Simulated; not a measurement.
# Er3Ge2NiAl3, PBE: a self-consistent calculation at fixed positions

Program: an electronic-structure code (development build), plane waves with its own PAW datasets. The cell is a slab in vacuum. It was generated, and needn't be a real material.

## Input

Lengths are in Å, energies in eV and positions fractional. Keys for the starting density, mixing and convergence are left out.

```yaml
crystal:
  lattice:
    - [6.856967, 0.0, 0.0]
    - [-3.330784, -5.806871, 0.0]
    - [0.0, 0.0, 15.530228]
  atoms:
    - { symbol: Er, position: [0.408405, 0.981749, 0.062162] }
    - { symbol: Er, position: [0.008948, 0.415981, 0.068249] }
    - { symbol: Er, position: [0.604905, 0.58721, 0.069594] }
    - { symbol: Ge, position: [0.362438, 0.657463, 0.195469] }
    - { symbol: Ge, position: [0.675621, 0.312507, 0.194395] }
    - { symbol: Ni, position: [0.00275, 0.990578, 0.062185] }
    - { symbol: Al, position: [0.015361, 0.745344, 0.20079] }
    - { symbol: Al, position: [0.236265, 0.221077, 0.199338] }
    - { symbol: Al, position: [0.796674, 0.974607, 0.204157] }
kpoints:
  mp_grid: { grid: [3, 3, 1], shift: [0.5, 0.0, 0.0] }
magnetization:
  spin_polarized: false
scf:
  occupations: { method: gaussian, width: 0.0101 }
  lower_state_search: "off"
hamiltonian:
  pseudopotentials: { kind: paw }
  xc: pbe
basis:
  ecutwfc: 420
```

## Result

- Free energy: -52297.5500 eV per cell, -5810.8389 eV per atom (its zero depends on the PAW datasets)
- Energy extrapolated to zero smearing: -52297.5461 eV per cell
- Valence electrons: 121
- k-points at the start of the run: 5
- Spin: not polarised

Electrons near each atom are the smooth valence density's integral over a sphere (radii in Å: Er 1.40, Ge 1.40, Ni 1.38, Al 1.40). The spheres may overlap, only waves up to 11 Å⁻¹ are summed, and the values aren't ionic charges.

| Atom | Electrons |
|---|---|
| Er 1 | 20.03 |
| Er 2 | 20.06 |
| Er 3 | 20.11 |
| Ge 4 | 13.01 |
| Ge 5 | 12.94 |
| Ni 6 | 17.48 |
| Al 7 | 2.03 |
| Al 8 | 2.03 |
| Al 9 | 2.04 |

Long-wave Fourier components of the smooth valence density, as its integral over the cell times exp(-iG·r), in electrons:

| h k l | d, Å | Re | Im |
|---|---|---|---|
| 0 0 1 | 15.530 | 87.3 | -67.2 |
| 0 0 2 | 7.765 | 26.9 | -78.4 |
| 1 0 0 | 5.948 | -6.47 | 1.34 |
| 1 -1 0 | 5.861 | -6.54 | 0.82 |
| 0 1 0 | 5.807 | -6.65 | 2.76 |
| 1 0 1 | 5.554 | 2.20 | 8.91 |
| 1 0 -1 | 5.554 | -1.26 | -8.43 |
| 1 -1 1 | 5.484 | 0.97 | 6.65 |
| 1 -1 -1 | 5.484 | -2.68 | -8.09 |
| 0 1 1 | 5.439 | 0.63 | 11.9 |
| 0 1 -1 | 5.439 | -0.81 | -6.26 |
| 0 0 3 | 5.177 | -1.86 | -53.1 |
| 1 0 2 | 4.722 | 13.1 | 2.12 |
| 1 0 -2 | 4.722 | 10.1 | -5.62 |

This state isn't known to be the ground state.
